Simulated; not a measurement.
# S8C8Cs4N8, a composed functional: a self-consistent calculation at fixed positions

Program: an electronic-structure code (development build), plane waves with its own PAW datasets. The cell is a slab in vacuum. It was generated, and needn't be a real material.

## Input

Lengths are in Å, energies in eV and positions fractional. Keys for the starting density, mixing and convergence are left out.

```yaml
crystal:
  lattice:
    - [8.784264, 0.0, 0.0]
    - [0.259677, -6.397442, 0.0]
    - [0.0, 0.0, 20.723043]
  atoms:
    - { symbol: S, position: [0.839119, 0.716641, 0.268757] }
    - { symbol: S, position: [0.854638, 0.097968, 0.545306] }
    - { symbol: S, position: [0.676809, 0.907596, 0.108469] }
    - { symbol: S, position: [0.683432, 0.287733, 0.380478] }
    - { symbol: S, position: [0.17641, 0.841954, 0.137469] }
    - { symbol: S, position: [0.181995, 0.223273, 0.417581] }
    - { symbol: S, position: [0.322438, 0.264068, 0.02557] }
    - { symbol: S, position: [0.337757, 0.655624, 0.301406] }
    - { symbol: C, position: [0.902098, 0.345032, 0.070333] }
    - { symbol: C, position: [0.915947, 0.725059, 0.345195] }
    - { symbol: C, position: [0.612338, 0.659887, 0.134622] }
    - { symbol: C, position: [0.618724, 0.048755, 0.413849] }
    - { symbol: C, position: [0.104157, 0.835475, 0.063191] }
    - { symbol: C, position: [0.114086, 0.212723, 0.341648] }
    - { symbol: C, position: [0.404137, 0.899671, 0.269421] }
    - { symbol: C, position: [0.414534, 0.276373, 0.549002] }
    - { symbol: Cs, position: [0.758084, 0.204192, 0.234878] }
    - { symbol: Cs, position: [0.774214, 0.58233, 0.513692] }
    - { symbol: Cs, position: [0.251291, 0.349635, 0.174238] }
    - { symbol: Cs, position: [0.265794, 0.729738, 0.451461] }
    - { symbol: "N", position: [0.954058, 0.342551, 0.125389] }
    - { symbol: "N", position: [0.955713, 0.728081, 0.40201] }
    - { symbol: "N", position: [0.560809, 0.483105, 0.159488] }
    - { symbol: "N", position: [0.570228, 0.877338, 0.432339] }
    - { symbol: "N", position: [0.055182, 0.843338, 0.006384] }
    - { symbol: "N", position: [0.065227, 0.216452, 0.279959] }
    - { symbol: "N", position: [0.466783, 0.059834, 0.251093] }
    - { symbol: "N", position: [0.461909, 0.441556, 0.527489] }
kpoints:
  mp_grid: { grid: [2, 3, 1], shift: [0.0, 0.5, 0.0] }
magnetization:
  spin_polarized: false
scf:
  occupations: { method: cold, width: 0.01 }
  lower_state_search: "off"
hamiltonian:
  pseudopotentials: { kind: paw }
  xc:
    exchange: { pbe: { weight: 1.0, kappa: 0.47, mu: 0.2029 } }
    correlation: lyp
basis:
  ecutwfc: 420
```

## Result

- Free energy: -34755.3379 eV per cell, -1241.2621 eV per atom (its zero depends on the PAW datasets)
- Energy extrapolated to zero smearing: -34755.3374 eV per cell
- Valence electrons: 156
- k-points at the start of the run: 4
- Spin: not polarised

Electrons near each atom are the smooth valence density's integral over a sphere (radii in Å: S 1.32, C 1.06, Cs 1.40, N 1.02). The spheres may overlap, only waves up to 11 Å⁻¹ are summed, and the values aren't ionic charges.

| Atom | Electrons |
|---|---|
| S 1 | 5.36 |
| S 2 | 4.79 |
| S 3 | 5.16 |
| S 4 | 5.25 |
| S 5 | 5.43 |
| S 6 | 5.41 |
| S 7 | 4.69 |
| S 8 | 5.23 |
| C 9 | 4.14 |
| C 10 | 4.51 |
| C 11 | 4.06 |
| C 12 | 4.33 |
| C 13 | 4.49 |
| C 14 | 4.18 |
| C 15 | 4.35 |
| C 16 | 4.15 |
| Cs 17 | 6.72 |
| Cs 18 | 6.67 |
| Cs 19 | 6.70 |
| Cs 20 | 6.70 |
| N 21 | 5.12 |
| N 22 | 5.11 |
| N 23 | 4.84 |
| N 24 | 5.04 |
| N 25 | 4.93 |
| N 26 | 4.84 |
| N 27 | 5.07 |
| N 28 | 5.11 |

Long-wave Fourier components of the smooth valence density, as its integral over the cell times exp(-iG·r), in electrons:

| h k l | d, Å | Re | Im |
|---|---|---|---|
| 0 0 1 | 20.723 | -21.0 | -83.4 |
| 0 0 2 | 10.361 | 11.3 | -7.01 |
| 1 0 0 | 8.777 | 1.89 | 0.49 |
| 1 0 1 | 8.082 | 8.59 | -10.7 |
| 1 0 -1 | 8.082 | 10.6 | -7.24 |
| 0 0 3 | 6.908 | -15.9 | -12.8 |
| 1 0 2 | 6.697 | 5.22 | 1.76 |
| 1 0 -2 | 6.697 | -0.31 | -4.11 |
| 0 1 0 | 6.397 | 0.25 | -3.84 |
| 0 1 1 | 6.113 | 0.33 | -4.33 |
| 0 1 -1 | 6.113 | 4.34 | 1.03 |
| 0 1 2 | 5.444 | -11.7 | 15.4 |
| 0 1 -2 | 5.444 | 5.15 | -1.87 |
| 1 0 3 | 5.428 | 12.0 | -15.7 |

This state isn't known to be the ground state.
